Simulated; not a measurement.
# Te6B4, a composed functional: a self-consistent calculation at fixed positions

Program: an electronic-structure code (development build), plane waves with its own PAW datasets. The cell is a known structure type with other elements put in, then strained and with its atoms displaced. It was generated, and needn't be a real material.

## Input

Lengths are in Å, energies in eV and positions fractional. Keys for the starting density, mixing and convergence are left out.

```yaml
crystal:
  lattice:
    - [3.288375, 5.686245, -0.003133]
    - [3.339119, -5.716244, 0.010622]
    - [-0.006703, 0.007278, -5.960093]
  atoms:
    - { symbol: Te, position: [0.250307, 0.246572, 0.504478] }
    - { symbol: Te, position: [0.749291, 0.750898, 0.991494] }
    - { symbol: Te, position: [0.654909, 0.064387, 0.431126] }
    - { symbol: Te, position: [0.344843, 0.926392, 0.913479] }
    - { symbol: Te, position: [0.921011, 0.346323, 0.917321] }
    - { symbol: Te, position: [0.059123, 0.6633, 0.416659] }
    - { symbol: B, position: [0.331804, 0.993116, 0.582043] }
    - { symbol: B, position: [0.671199, 0.006224, 0.068143] }
    - { symbol: B, position: [0.003942, 0.668948, 0.077313] }
    - { symbol: B, position: [0.987672, 0.30664, 0.568904] }
kpoints:
  mp_grid: { grid: [2, 2, 2], shift: [0, 0, 0] }
magnetization:
  spin_polarized: false
scf:
  occupations: { method: fermi_dirac }
hamiltonian:
  pseudopotentials: { kind: paw }
  xc:
    exchange: pbe
    correlation: pbe
    exx: { coeff: 0.484, omega: 0.293 }
basis:
  ecutwfc: 420
```

## Result

The hybrid ran on the mesh above. Its free energy and density were then corrected to a 3×3×3 mesh, by adding the change that a PBE run showed between the two meshes.

- Free energy: -42548.0101 eV per cell, -4254.8010 eV per atom (its zero depends on the PAW datasets)
- Valence electrons: 108
- k-points at the start of the run: 8
- Spin: not polarised

Electrons near each atom are the smooth valence density's integral over a sphere (radii in Å: Te 1.40, B 1.15). The spheres may overlap, only waves up to 11 Å⁻¹ are summed, and the values aren't ionic charges.

| Atom | Electrons |
|---|---|
| Te 1 | 14.54 |
| Te 2 | 14.49 |
| Te 3 | 14.47 |
| Te 4 | 14.52 |
| Te 5 | 14.45 |
| Te 6 | 14.40 |
| B 7 | 3.24 |
| B 8 | 3.09 |
| B 9 | 3.18 |
| B 10 | 3.12 |

Long-wave Fourier components of the smooth valence density, as its integral over the cell times exp(-iG·r), in electrons:

| h k l | d, Å | Re | Im |
|---|---|---|---|
| 0 0 1 | 5.960 | -0.64 | 2.49 |
| 0 1 0 | 5.752 | 12.8 | 1.01 |
| 1 0 0 | 5.707 | 11.4 | 1.65 |
| 1 -1 0 | 5.701 | -23.0 | -1.49 |
| 0 1 -1 | 4.146 | -7.89 | 17.1 |
| 0 1 1 | 4.132 | 4.56 | 18.9 |
| 1 -1 1 | 4.125 | -1.54 | -0.29 |
| 1 0 -1 | 4.124 | -5.43 | 18.8 |
| 1 0 1 | 4.121 | 4.99 | 16.5 |
| 1 -1 -1 | 4.115 | -0.37 | 1.10 |
| 1 1 0 | 3.314 | -29.3 | -0.52 |
| 1 -2 0 | 3.310 | -23.0 | 1.41 |
| 2 -1 0 | 3.284 | -22.3 | -3.01 |
| 0 0 2 | 2.980 | 41.9 | 27.6 |

This state isn't known to be the ground state.
